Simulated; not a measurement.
# Pd2Mn6N2, PBE: a self-consistent calculation at fixed positions

Program: an electronic-structure code (development build), plane waves with its own PAW datasets. The cell is disordered. It was generated, and needn't be a real material.

## Input

Lengths are in Å, energies in eV and positions fractional. Keys for the starting density, mixing and convergence are left out.

```yaml
crystal:
  lattice:
    - [5.27245, 0.612132, -0.36555]
    - [-0.352448, 5.463293, 0.262224]
    - [0.222302, -0.487507, 4.893276]
  atoms:
    - { symbol: Pd, position: [0.128928, 0.179369, 0.861025] }
    - { symbol: Pd, position: [0.61249, 0.831256, 0.821705] }
    - { symbol: Mn, position: [0.074427, 0.733548, 0.992494] }
    - { symbol: Mn, position: [0.359761, 0.045422, 0.402494] }
    - { symbol: Mn, position: [0.883861, 0.982315, 0.44287] }
    - { symbol: Mn, position: [0.630969, 0.37969, 0.636371] }
    - { symbol: Mn, position: [0.764322, 0.380361, 0.141147] }
    - { symbol: Mn, position: [0.091245, 0.535679, 0.503029] }
    - { symbol: "N", position: [0.314083, 0.435966, 0.144723] }
    - { symbol: "N", position: [0.60577, 0.743728, 0.255609] }
kpoints:
  mp_grid: { grid: [4, 4, 4], shift: [0.5, 0.0, 0.0] }
magnetization:
  spin_polarized: false
scf:
  occupations: { method: fermi_dirac }
  lower_state_search: "off"
hamiltonian:
  pseudopotentials: { kind: paw }
  xc: pbe
basis:
  ecutwfc: 420
```

## Result

- Free energy: -38096.3175 eV per cell, -3809.6317 eV per atom (its zero depends on the PAW datasets)
- Energy extrapolated to zero smearing: -38095.9700 eV per cell
- Valence electrons: 136
- k-points at the start of the run: 32
- Spin: not polarised

Electrons near each atom are the smooth valence density's integral over a sphere (radii in Å: Pd 1.40, Mn 1.40, N 1.02). The spheres may overlap, only waves up to 11 Å⁻¹ are summed, and the values aren't ionic charges.

| Atom | Electrons |
|---|---|
| Pd 1 | 17.32 |
| Pd 2 | 17.21 |
| Mn 3 | 14.31 |
| Mn 4 | 14.28 |
| Mn 5 | 14.46 |
| Mn 6 | 14.27 |
| Mn 7 | 14.38 |
| Mn 8 | 14.30 |
| N 9 | 4.52 |
| N 10 | 4.54 |

Long-wave Fourier components of the smooth valence density, as its integral over the cell times exp(-iG·r), in electrons:

| h k l | d, Å | Re | Im |
|---|---|---|---|
| 0 1 0 | 5.467 | 2.42 | -2.06 |
| 1 0 0 | 5.312 | 10.2 | 5.84 |
| 0 0 1 | 4.913 | -4.16 | 6.27 |
| 1 1 0 | 3.900 | -6.89 | -5.25 |
| 0 1 -1 | 3.753 | -4.54 | 4.22 |
| 1 -1 0 | 3.725 | -0.55 | -6.26 |
| 1 0 -1 | 3.666 | 5.36 | 0.99 |
| 0 1 1 | 3.562 | -5.93 | 9.44 |
| 1 0 1 | 3.550 | 4.57 | -4.51 |
| 1 1 -1 | 3.150 | -3.70 | -5.91 |
| 1 -1 1 | 2.987 | -4.95 | 12.2 |
| 1 1 1 | 2.967 | 6.15 | -17.1 |
| 1 -1 -1 | 2.950 | 13.3 | -10.2 |
| 0 2 0 | 2.734 | 4.90 | 12.8 |

This state isn't known to be the ground state.
